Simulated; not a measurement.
# Ni2F4, r2SCAN +U: a self-consistent calculation at fixed positions

Program: an electronic-structure code (development build), plane waves with its own PAW datasets. The cell is a known structure type with other elements put in, then strained and with its atoms displaced. It was generated, and needn't be a real material.

## Input

Lengths are in Å, energies in eV and positions fractional. Keys for the starting density, mixing and convergence are left out.

```yaml
crystal:
  lattice:
    - [4.566372, 0.024433, -0.014681]
    - [0.024433, 4.540354, -0.001435]
    - [-0.010153, -0.000992, 3.151902]
  atoms:
    - { symbol: Ni, position: [0.000423, 0.001182, 0.968193], spin: 2.0 }
    - { symbol: Ni, position: [0.530843, 0.488697, 0.527664], spin: -2.0 }
    - { symbol: F, position: [0.282774, 0.29705, 0.024845], spin: 0.0 }
    - { symbol: F, position: [0.148453, 0.788445, 0.416478], spin: 0.0 }
    - { symbol: F, position: [0.655828, 0.692656, 0.058943], spin: 0.0 }
    - { symbol: F, position: [0.814943, 0.189378, 0.431605], spin: 0.0 }
kpoints:
  mp_grid: { grid: [4, 4, 6], shift: [0.5, 0.0, 0.5] }
magnetization:
  spin_polarized: true
scf:
  occupations: { method: fermi_dirac }
hamiltonian:
  pseudopotentials: { kind: paw }
  xc: r2scan
  hubbard:
    projectors: all-electron-ortho-atomic
    sites: [{ species: Ni, l: d, u_eff: 5.66 }]
total_charge: 1
basis:
  ecutwfc: 500
```

## Result

- Free energy: -14934.3359 eV per cell, -2489.0560 eV per atom (its zero depends on the PAW datasets)
- Energy extrapolated to zero smearing: -14934.3353 eV per cell
- Valence electrons: 63
- k-points at the start of the run: 48
- Spin: collinear
- Total spin moment of the cell: about 1.0 μB

Electrons near each atom are the smooth valence density's integral over a sphere (radii in Å: Ni 1.38, F 0.96). The spheres may overlap, only waves up to 11 Å⁻¹ are summed, and the values aren't ionic charges. The spin moments are the program's own, from other spheres that don't overlap.

| Atom | Electrons | Spin moment, μB |
|---|---|---|
| Ni 1 | 17.51 | 2.25 |
| Ni 2 | 17.48 | -1.72 |
| F 3 | 6.70 | 0.14 |
| F 4 | 6.71 | 0.19 |
| F 5 | 6.75 | 0.05 |
| F 6 | 6.77 | 0.10 |

Long-wave Fourier components of the smooth valence density, as its integral over the cell times exp(-iG·r), in electrons:

| h k l | d, Å | Re | Im |
|---|---|---|---|
| 1 0 0 | 4.566 | 1.55 | 2.71 |
| 0 1 0 | 4.540 | -0.37 | -1.06 |
| 1 1 0 | 3.237 | 29.7 | -1.74 |
| 1 -1 0 | 3.202 | 30.3 | -2.08 |
| 0 0 1 | 3.152 | 0.51 | -3.09 |
| 1 0 -1 | 2.602 | 15.7 | -3.22 |
| 0 1 -1 | 2.590 | 16.7 | 0.72 |
| 0 1 1 | 2.588 | 20.0 | 0.21 |
| 1 0 1 | 2.586 | 16.2 | -4.93 |
| 2 0 0 | 2.283 | 11.8 | -7.87 |
| 0 2 0 | 2.270 | 8.38 | -0.04 |
| 1 1 -1 | 2.264 | -14.3 | -3.24 |
| 1 1 1 | 2.253 | -14.0 | 0.39 |
| 1 -1 -1 | 2.251 | 13.3 | -0.18 |

This state isn't known to be the ground state.
